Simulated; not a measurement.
# As2Ir2Ba, PBE: a self-consistent calculation at fixed positions

Program: an electronic-structure code (development build), plane waves with its own PAW datasets. The cell is a known structure type with other elements put in, then strained and with its atoms displaced. It was generated, and needn't be a real material.

## Input

Lengths are in Å, energies in eV and positions fractional. Keys for the starting density, mixing and convergence are left out.

```yaml
crystal:
  lattice:
    - [-0.003857, 3.978214, -0.003568]
    - [3.969782, -0.003857, -0.000931]
    - [1.984445, 1.992862, -6.34258]
  atoms:
    - { symbol: As, position: [0.378564, 0.427341, 0.272717] }
    - { symbol: As, position: [0.645818, 0.687678, 0.688636] }
    - { symbol: Ir, position: [0.738324, 0.266129, 0.447474] }
    - { symbol: Ir, position: [0.291123, 0.749356, 0.501486] }
    - { symbol: Ba, position: [0.025511, 0.007611, 0.046083] }
kpoints:
  mp_grid: { grid: [5, 5, 3], shift: [0.0, 0.5, 0.5] }
magnetization:
  spin_polarized: false
scf:
  occupations: { method: fermi_dirac }
  lower_state_search: "off"
hamiltonian:
  pseudopotentials: { kind: paw }
  xc: pbe
basis:
  ecutwfc: 420
```

## Result

- Free energy: -39532.6773 eV per cell, -7906.5355 eV per atom (its zero depends on the PAW datasets)
- Energy extrapolated to zero smearing: -39532.6362 eV per cell
- Valence electrons: 74
- k-points at the start of the run: 38
- Spin: not polarised

Electrons near each atom are the smooth valence density's integral over a sphere (radii in Å: As 1.40, Ir 1.40, Ba 1.40). The spheres may overlap, only waves up to 11 Å⁻¹ are summed, and the values aren't ionic charges.

| Atom | Electrons |
|---|---|
| As 1 | 15.16 |
| As 2 | 14.80 |
| Ir 3 | 16.57 |
| Ir 4 | 16.56 |
| Ba 5 | 7.49 |

Long-wave Fourier components of the smooth valence density, as its integral over the cell times exp(-iG·r), in electrons:

| h k l | d, Å | Re | Im |
|---|---|---|---|
| 0 0 1 | 6.340 | -28.8 | -7.76 |
| 1 0 1 | 3.798 | -0.11 | -2.17 |
| 1 0 0 | 3.794 | -14.4 | 0.76 |
| 0 1 1 | 3.789 | -9.91 | 0.93 |
| 0 1 0 | 3.788 | -11.1 | 5.35 |
| 0 0 2 | 3.170 | 4.22 | -0.17 |
| 1 0 2 | 2.900 | 11.5 | -1.20 |
| 0 1 2 | 2.894 | 26.4 | -2.57 |
| 1 0 -1 | 2.894 | 20.2 | -3.04 |
| 0 1 -1 | 2.893 | 22.5 | -8.14 |
| 1 -1 0 | 2.813 | 3.28 | 5.93 |
| 1 1 1 | 2.807 | 2.77 | -7.71 |
| 1 -1 1 | 2.572 | 13.8 | -0.82 |
| 1 -1 -1 | 2.570 | 13.9 | -3.84 |

This state isn't known to be the ground state.
